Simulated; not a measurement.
# O2Ho2Se, PBE: a self-consistent calculation at fixed positions

Program: an electronic-structure code (development build), plane waves with its own PAW datasets. The cell is strained, with displaced atoms. It was generated, and needn't be a real material.

## Input

Lengths are in Å, energies in eV and positions fractional. Keys for the starting density, mixing and convergence are left out.

```yaml
crystal:
  lattice:
    - [3.996498, -0.001615, -0.024644]
    - [-1.999647, 3.288795, 0.02407]
    - [-0.043799, 0.024109, 6.806252]
  atoms:
    - { symbol: O, position: [0.373043, 0.654108, 0.607026] }
    - { symbol: O, position: [0.687977, 0.362949, 0.352494] }
    - { symbol: Ho, position: [0.309158, 0.641207, 0.277953] }
    - { symbol: Ho, position: [0.655423, 0.358704, 0.710868] }
    - { symbol: Se, position: [0.024325, 0.001001, 0.01901] }
kpoints:
  mp_grid: { grid: [5, 6, 3], shift: [0.0, 0.5, 0.5] }
magnetization:
  spin_polarized: false
scf:
  occupations: { method: fermi_dirac }
  lower_state_search: "off"
hamiltonian:
  pseudopotentials: { kind: paw }
  xc: pbe
basis:
  ecutwfc: 420
```

## Result

- Free energy: -29245.8688 eV per cell, -5849.1738 eV per atom (its zero depends on the PAW datasets)
- Energy extrapolated to zero smearing: -29245.2311 eV per cell
- Valence electrons: 70
- k-points at the start of the run: 45
- Spin: not polarised

Electrons near each atom are the smooth valence density's integral over a sphere (radii in Å: O 0.95, Ho 1.40, Se 1.40). The spheres may overlap, only waves up to 11 Å⁻¹ are summed, and the values aren't ionic charges.

| Atom | Electrons |
|---|---|
| O 1 | 5.67 |
| O 2 | 5.64 |
| Ho 3 | 19.05 |
| Ho 4 | 18.96 |
| Se 5 | 15.12 |

Long-wave Fourier components of the smooth valence density, as its integral over the cell times exp(-iG·r), in electrons:

| h k l | d, Å | Re | Im |
|---|---|---|---|
| 0 0 1 | 6.806 | -1.15 | -3.08 |
| 1 -1 0 | 3.416 | -3.00 | -2.53 |
| 1 0 0 | 3.414 | -7.20 | -2.28 |
| 0 0 2 | 3.403 | -15.5 | -4.74 |
| 0 1 0 | 3.288 | -12.5 | 0.23 |
| 1 -1 -1 | 3.071 | -3.20 | -4.22 |
| 1 0 -1 | 3.060 | 35.6 | 2.25 |
| 1 0 1 | 3.043 | -1.17 | -6.68 |
| 1 -1 1 | 3.036 | 33.0 | 1.04 |
| 0 1 1 | 2.969 | 33.4 | -0.62 |
| 0 1 -1 | 2.952 | 2.78 | 0.21 |
| 1 -1 -2 | 2.429 | 19.5 | 4.28 |
| 1 0 -2 | 2.419 | 16.5 | -1.97 |
| 1 0 2 | 2.402 | 19.9 | -0.69 |

This state isn't known to be the ground state.
